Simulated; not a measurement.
# Ta7O12Li, PBE: a self-consistent calculation at fixed positions

Program: an electronic-structure code (development build), plane waves with its own PAW datasets. The system is an isolated atom, molecule or cluster in a periodic box.

## Input

Lengths are in Å, energies in eV and positions fractional. Keys for the starting density, mixing and convergence are left out.

```yaml
crystal:
  lattice:
    - [15.589554, 0.0, 0.0]
    - [0.0, 15.589554, 0.0]
    - [0.0, 0.0, 15.589554]
  atoms:
    - { symbol: Ta, position: [0.341212958, 0.408324005, 0.394496404] }
    - { symbol: O, position: [0.437755479, 0.419416735, 0.316564716] }
    - { symbol: O, position: [0.403457478, 0.327740919, 0.458104287] }
    - { symbol: O, position: [0.379877603, 0.502521057, 0.458104287] }
    - { symbol: Ta, position: [0.658787042, 0.408324005, 0.394496404] }
    - { symbol: Li, position: [0.5, 0.5, 0.5] }
    - { symbol: Ta, position: [0.5, 0.68335176, 0.394496404] }
    - { symbol: O, position: [0.461335355, 0.594196873, 0.316564716] }
    - { symbol: O, position: [0.600909165, 0.486385993, 0.316564716] }
    - { symbol: O, position: [0.557877877, 0.394710177, 0.458104287] }
    - { symbol: O, position: [0.697451687, 0.502521057, 0.458104287] }
    - { symbol: O, position: [0.562244521, 0.602768674, 0.458104287] }
    - { symbol: Ta, position: [0.5, 0.316648189, 0.536035975] }
    - { symbol: Ta, position: [0.5, 0.500000129, 0.677575546] }
    - { symbol: O, position: [0.461335355, 0.410845242, 0.599643858] }
    - { symbol: O, position: [0.596542522, 0.511092858, 0.599643858] }
    - { symbol: O, position: [0.399090835, 0.669737932, 0.458104287] }
    - { symbol: Ta, position: [0.341212958, 0.591675944, 0.536035975] }
    - { symbol: O, position: [0.442122123, 0.578062117, 0.599643858] }
    - { symbol: Ta, position: [0.658787042, 0.591675944, 0.536035975] }
kpoints:
  mp_grid: { grid: [1, 1, 1], shift: [0.0, 0.0, 0.0] }
magnetization:
  spin_polarized: false
scf:
  occupations: { method: cold, width: 0.0248 }
  lower_state_search: "off"
hamiltonian:
  pseudopotentials: { kind: paw }
  xc: pbe
basis:
  ecutwfc: 420
```

## Result

- Free energy: -76524.1031 eV per cell, -3826.2052 eV per atom (its zero depends on the PAW datasets)
- Energy extrapolated to zero smearing: -76524.1056 eV per cell
- Valence electrons: 166
- k-points at the start of the run: 1
- Spin: not polarised

Electrons near each atom are the smooth valence density's integral over a sphere (radii in Å: Ta 1.40, O 0.95, Li 1.40). The spheres may overlap, only waves up to 11 Å⁻¹ are summed, and the values aren't ionic charges.

| Atom | Electrons |
|---|---|
| Ta 1 | 11.70 |
| O 2 | 5.47 |
| O 3 | 5.77 |
| O 4 | 5.81 |
| Ta 5 | 11.70 |
| Li 6 | 3.61 |
| Ta 7 | 11.70 |
| O 8 | 5.47 |
| O 9 | 5.47 |
| O 10 | 5.81 |
| O 11 | 5.77 |
| O 12 | 5.81 |
| Ta 13 | 11.59 |
| Ta 14 | 11.60 |
| O 15 | 5.79 |
| O 16 | 5.79 |
| O 17 | 5.77 |
| Ta 18 | 11.59 |
| O 19 | 5.79 |
| Ta 20 | 11.59 |

Long-wave Fourier components of the smooth valence density, as its integral over the cell times exp(-iG·r), in electrons:

| h k l | d, Å | Re | Im |
|---|---|---|---|
| 0 0 1 | 15.590 | -131 | -18.8 |
| 0 1 0 | 15.590 | -127 | 0.11 |
| 1 0 0 | 15.590 | -127 | -1.25 |
| 0 1 1 | 11.024 | 96.0 | 10.9 |
| 0 1 -1 | 11.024 | 99.8 | -11.9 |
| 1 0 1 | 11.024 | 97.5 | 12.5 |
| 1 0 -1 | 11.024 | 98.2 | -10.3 |
| 1 1 0 | 11.024 | 95.2 | -2.05 |
| 1 -1 0 | 11.024 | 95.2 | -2.45 |
| 1 1 1 | 9.001 | -75.0 | -4.36 |
| 1 1 -1 | 9.001 | -67.2 | 6.37 |
| 1 -1 1 | 9.001 | -68.3 | -2.49 |
| 1 -1 -1 | 9.001 | -73.8 | 8.23 |
| 0 0 2 | 7.795 | 58.3 | 22.7 |

This state isn't known to be the ground state.
